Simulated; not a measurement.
# Cu2Ga2Se4, BLYP: a self-consistent calculation at fixed positions

Program: an electronic-structure code (development build), plane waves with its own PAW datasets. The cell is a known structure type with other elements put in, at an estimated volume. It was generated, and needn't be a real material.

## Input

Lengths are in Å, energies in eV and positions fractional. Keys for the starting density, mixing and convergence are left out.

```yaml
crystal:
  lattice:
    - [0.0, 5.55995, 0.0]
    - [5.55995, 0.0, 0.0]
    - [2.779975, 2.779975, -5.444616]
  atoms:
    - { symbol: Cu, position: [0.0, 0.0, 0.0] }
    - { symbol: Cu, position: [0.75, 0.25, 0.5] }
    - { symbol: Ga, position: [0.5, 0.5, 0.0] }
    - { symbol: Ga, position: [0.25, 0.75, 0.5] }
    - { symbol: Se, position: [0.375, 0.397, 0.75] }
    - { symbol: Se, position: [0.603, 0.125, 0.25] }
    - { symbol: Se, position: [0.875, 0.853, 0.75] }
    - { symbol: Se, position: [0.147, 0.625, 0.25] }
kpoints:
  mp_grid: { grid: [4, 4, 4], shift: [0.0, 0.0, 0.0] }
magnetization:
  spin_polarized: false
scf:
  occupations: { method: fermi_dirac }
  lower_state_search: "off"
hamiltonian:
  pseudopotentials: { kind: paw }
  xc: blyp
basis:
  ecutwfc: 420
```

## Result

- Free energy: -42777.8091 eV per cell, -5347.2261 eV per atom (its zero depends on the PAW datasets)
- Energy extrapolated to zero smearing: -42777.8079 eV per cell
- Valence electrons: 128
- k-points at the start of the run: 13
- Spin: not polarised

Electrons near each atom are the smooth valence density's integral over a sphere (radii in Å: Cu 1.40, Ga 1.40, Se 1.40). The spheres may overlap, only waves up to 11 Å⁻¹ are summed, and the values aren't ionic charges.

| Atom | Electrons |
|---|---|
| Cu 1 | 18.53 |
| Cu 2 | 18.53 |
| Ga 3 | 12.45 |
| Ga 4 | 12.45 |
| Se 5 | 15.27 |
| Se 6 | 15.27 |
| Se 7 | 15.27 |
| Se 8 | 15.27 |

Long-wave Fourier components of the smooth valence density, as its integral over the cell times exp(-iG·r), in electrons:

| h k l | d, Å | Re | Im |
|---|---|---|---|
| 0 1 0 | 4.952 | 3.37 | -3.37 |
| 0 1 1 | 4.952 | 3.37 | 3.37 |
| 1 0 0 | 4.952 | 3.37 | 3.37 |
| 1 0 1 | 4.952 | 3.37 | -3.37 |
| 1 1 0 | 3.187 | 48.7 | 44.9 |
| 1 1 2 | 3.187 | 48.7 | -44.9 |
| 1 -1 1 | 3.187 | 48.7 | 44.9 |
| 1 -1 -1 | 3.187 | 48.7 | -44.9 |
| 0 1 2 | 3.039 | 7.78 | -7.78 |
| 0 1 -1 | 3.039 | 7.78 | 7.78 |
| 1 0 2 | 3.039 | 7.78 | 7.78 |
| 1 0 -1 | 3.039 | 7.78 | -7.78 |
| 0 2 1 | 2.780 | 4.89 | 0.00 |
| 2 0 1 | 2.780 | 4.89 | 0.00 |

This state isn't known to be the ground state.
